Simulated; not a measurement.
# La2S6Yb2, PBEsol: a self-consistent calculation at fixed positions

Program: an electronic-structure code (development build), plane waves with its own PAW datasets. The cell is a known structure type with other elements put in, at an estimated volume. It was generated, and needn't be a real material.

## Input

Lengths are in Å, energies in eV and positions fractional. Keys for the starting density, mixing and convergence are left out.

```yaml
crystal:
  lattice:
    - [3.947523, 0.0, 0.0]
    - [1.973762, -6.363117, 0.0]
    - [0.0, 0.0, -9.653043]
  atoms:
    - { symbol: La, position: [0.74759, 0.50482, 0.75] }
    - { symbol: La, position: [0.25241, 0.49518, 0.25] }
    - { symbol: S, position: [0.0831, 0.8338, 0.75] }
    - { symbol: S, position: [0.9169, 0.1662, 0.25] }
    - { symbol: Yb, position: [0.0, 0.0, 0.0] }
    - { symbol: Yb, position: [0.0, 0.0, 0.5] }
    - { symbol: S, position: [0.35719, 0.28562, 0.9393] }
    - { symbol: S, position: [0.64281, 0.71438, 0.4393] }
    - { symbol: S, position: [0.64281, 0.71438, 0.0607] }
    - { symbol: S, position: [0.35719, 0.28562, 0.5607] }
kpoints:
  mp_grid: { grid: [5, 3, 2], shift: [0.0, 0.5, 0.5] }
magnetization:
  spin_polarized: false
scf:
  occupations: { method: cold, width: 0.1686 }
  lower_state_search: "off"
hamiltonian:
  pseudopotentials: { kind: paw }
  xc: pbesol
basis:
  ecutwfc: 420
```

## Result

- Free energy: -45004.3013 eV per cell, -4500.4301 eV per atom (its zero depends on the PAW datasets)
- Energy extrapolated to zero smearing: -45004.4214 eV per cell
- Valence electrons: 106
- k-points at the start of the run: 8
- Spin: not polarised

Electrons near each atom are the smooth valence density's integral over a sphere (radii in Å: La 1.40, S 1.32, Yb 1.40). The spheres may overlap, only waves up to 11 Å⁻¹ are summed, and the values aren't ionic charges.

| Atom | Electrons |
|---|---|
| La 1 | 8.12 |
| La 2 | 8.12 |
| S 3 | 5.39 |
| S 4 | 5.39 |
| Yb 5 | 22.07 |
| Yb 6 | 22.07 |
| S 7 | 5.30 |
| S 8 | 5.30 |
| S 9 | 5.30 |
| S 10 | 5.30 |

Long-wave Fourier components of the smooth valence density, as its integral over the cell times exp(-iG·r), in electrons:

| h k l | d, Å | Re | Im |
|---|---|---|---|
| 0 1 0 | 6.363 | 27.0 | 0.00 |
| 0 1 1 | 5.313 | -1.82 | 0.00 |
| 0 1 -1 | 5.313 | 1.82 | 0.00 |
| 0 0 2 | 4.827 | 30.2 | 0.00 |
| 0 1 2 | 3.845 | 42.2 | 0.00 |
| 0 1 -2 | 3.845 | 42.2 | 0.00 |
| 1 0 0 | 3.770 | 33.7 | 0.00 |
| 1 1 0 | 3.770 | 33.7 | 0.00 |
| 1 0 1 | 3.512 | -2.73 | 0.00 |
| 1 0 -1 | 3.512 | 2.73 | 0.00 |
| 1 1 1 | 3.512 | 2.73 | 0.00 |
| 1 1 -1 | 3.512 | -2.73 | 0.00 |
| 0 2 0 | 3.182 | 29.2 | 0.00 |
| 0 2 1 | 3.022 | -5.91 | 0.00 |

This state isn't known to be the ground state.
